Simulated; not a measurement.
# Cu6P2, PBEsol: a self-consistent calculation at fixed positions

Program: an electronic-structure code (development build), plane waves with its own PAW datasets. The cell matches entry 1528021 of the Crystallography Open Database, at 0.972 times its volume per atom.

## Input

Lengths are in Å, energies in eV and positions fractional. Keys for the starting density, mixing and convergence are left out.

```yaml
crystal:
  lattice:
    - [4.053322, 0.0, 0.0]
    - [-2.026661, 3.510284, 0.0]
    - [0.0, 0.0, 7.118077]
  atoms:
    - { symbol: Cu, position: [0.0, 0.0, 0.2] }
    - { symbol: Cu, position: [0.0, 0.0, 0.8] }
    - { symbol: P, position: [0.3333, 0.6667, 0.29] }
    - { symbol: P, position: [0.6667, 0.3333, 0.71] }
    - { symbol: Cu, position: [0.3333, 0.6667, 0.58] }
    - { symbol: Cu, position: [0.6667, 0.3333, 0.42] }
    - { symbol: Cu, position: [0.3333, 0.6667, 0.96] }
    - { symbol: Cu, position: [0.6667, 0.3333, 0.04] }
kpoints:
  mp_grid: { grid: [5, 5, 3], shift: [0.0, 0.0, 0.5] }
magnetization:
  spin_polarized: false
scf:
  occupations: { method: gaussian, width: 0.0516 }
  lower_state_search: "off"
hamiltonian:
  pseudopotentials: { kind: paw }
  xc: pbesol
basis:
  ecutwfc: 420
```

## Result

- Free energy: -41012.1876 eV per cell, -5126.5234 eV per atom (its zero depends on the PAW datasets)
- Energy extrapolated to zero smearing: -41012.1851 eV per cell
- Valence electrons: 124
- k-points at the start of the run: 24
- Spin: not polarised

Electrons near each atom are the smooth valence density's integral over a sphere (radii in Å: Cu 1.40, P 1.39). The spheres may overlap, only waves up to 11 Å⁻¹ are summed, and the values aren't ionic charges.

| Atom | Electrons |
|---|---|
| Cu 1 | 18.70 |
| Cu 2 | 18.70 |
| P 3 | 5.01 |
| P 4 | 5.01 |
| Cu 5 | 18.99 |
| Cu 6 | 18.99 |
| Cu 7 | 18.77 |
| Cu 8 | 18.77 |

Long-wave Fourier components of the smooth valence density, as its integral over the cell times exp(-iG·r), in electrons:

| h k l | d, Å | Re | Im |
|---|---|---|---|
| 0 0 1 | 7.118 | 12.4 | 0.00 |
| 0 0 2 | 3.559 | 14.8 | 0.00 |
| 0 1 0 | 3.510 | -2.30 | 0.00 |
| 1 0 0 | 3.510 | -2.30 | 0.00 |
| 1 -1 0 | 3.510 | -2.34 | 0.00 |
| 0 1 1 | 3.148 | -7.20 | 0.00 |
| 0 1 -1 | 3.148 | 23.8 | 0.00 |
| 1 0 1 | 3.148 | 23.8 | 0.00 |
| 1 0 -1 | 3.148 | -7.20 | 0.00 |
| 1 -1 1 | 3.148 | -7.20 | 0.00 |
| 1 -1 -1 | 3.148 | 23.8 | 0.00 |
| 0 1 2 | 2.499 | -31.8 | 0.00 |
| 0 1 -2 | 2.499 | -46.6 | 0.00 |
| 1 0 2 | 2.499 | -46.6 | 0.00 |

This state isn't known to be the ground state.
